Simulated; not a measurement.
# IrC6Te2Ca, r2SCAN with spin-orbit coupling: a self-consistent calculation at fixed positions

Program: an electronic-structure code (development build), plane waves with its own PAW datasets. The cell is a known structure type with other elements put in, at an estimated volume. It was generated, and needn't be a real material.

## Input

Lengths are in Å, energies in eV and positions fractional. Keys for the starting density, mixing and convergence are left out.

```yaml
crystal:
  lattice:
    - [0.0, 4.111291, 4.111291]
    - [4.111291, 0.0, 4.111291]
    - [4.111291, 4.111291, 0.0]
  atoms:
    - { symbol: Ir, position: [0.5, 0.5, 0.5] }
    - { symbol: C, position: [0.7326, 0.2674, 0.2674] }
    - { symbol: C, position: [0.2674, 0.7326, 0.2674] }
    - { symbol: C, position: [0.2674, 0.7326, 0.7326] }
    - { symbol: C, position: [0.7326, 0.2674, 0.7326] }
    - { symbol: C, position: [0.2674, 0.2674, 0.7326] }
    - { symbol: C, position: [0.7326, 0.7326, 0.2674] }
    - { symbol: Te, position: [0.25, 0.25, 0.25] }
    - { symbol: Te, position: [0.75, 0.75, 0.75] }
    - { symbol: Ca, position: [0.0, 0.0, 0.0] }
kpoints:
  mp_grid: { grid: [4, 4, 4], shift: [0.0, 0.0, 0.0] }
magnetization:
  noncollinear: true
  spin_orbit: true
scf:
  occupations: { method: fermi_dirac, width: 0.0656 }
hamiltonian:
  pseudopotentials: { kind: paw_fr }
  xc: r2scan
basis:
  ecutwfc: 500
```

## Result

- Free energy: -29196.2805 eV per cell, -2919.6280 eV per atom (its zero depends on the PAW datasets)
- Energy extrapolated to zero smearing: -29196.2186 eV per cell
- Valence electrons: 83
- k-points at the start of the run: 8
- Spin: spinor wavefunctions, with every site's spin moment under 0.01 μB

Electrons near each atom are the smooth valence density's integral over a sphere (radii in Å: Ir 1.40, C 1.06, Te 1.40, Ca 1.40). The spheres may overlap, only waves up to 11 Å⁻¹ are summed, and the values aren't ionic charges.

| Atom | Electrons |
|---|---|
| Ir 1 | 17.65 |
| C 2 | 3.55 |
| C 3 | 3.55 |
| C 4 | 3.55 |
| C 5 | 3.55 |
| C 6 | 3.55 |
| C 7 | 3.55 |
| Te 8 | 13.85 |
| Te 9 | 13.85 |
| Ca 10 | 9.37 |

Long-wave Fourier components of the smooth valence density, as its integral over the cell times exp(-iG·r), in electrons:

| h k l | d, Å | Re | Im |
|---|---|---|---|
| 0 0 1 | 4.747 | -7.65 | 0.00 |
| 0 1 0 | 4.747 | -7.65 | 0.00 |
| 1 0 0 | 4.747 | -7.65 | 0.00 |
| 1 1 1 | 4.747 | -7.65 | 0.00 |
| 0 1 1 | 4.111 | 2.49 | 0.00 |
| 1 0 1 | 4.111 | 2.49 | 0.00 |
| 1 1 0 | 4.111 | 2.49 | 0.00 |
| 0 1 -1 | 2.907 | 29.1 | 0.00 |
| 1 0 -1 | 2.907 | 29.1 | 0.00 |
| 1 1 2 | 2.907 | 29.1 | 0.00 |
| 1 2 1 | 2.907 | 29.1 | 0.00 |
| 1 -1 0 | 2.907 | 29.1 | 0.00 |
| 2 1 1 | 2.907 | 29.1 | 0.00 |
| 0 1 2 | 2.479 | -2.93 | 0.00 |

A later search on this cell and these settings reached a state 3.6 meV per atom lower, so the state above isn't the ground state.
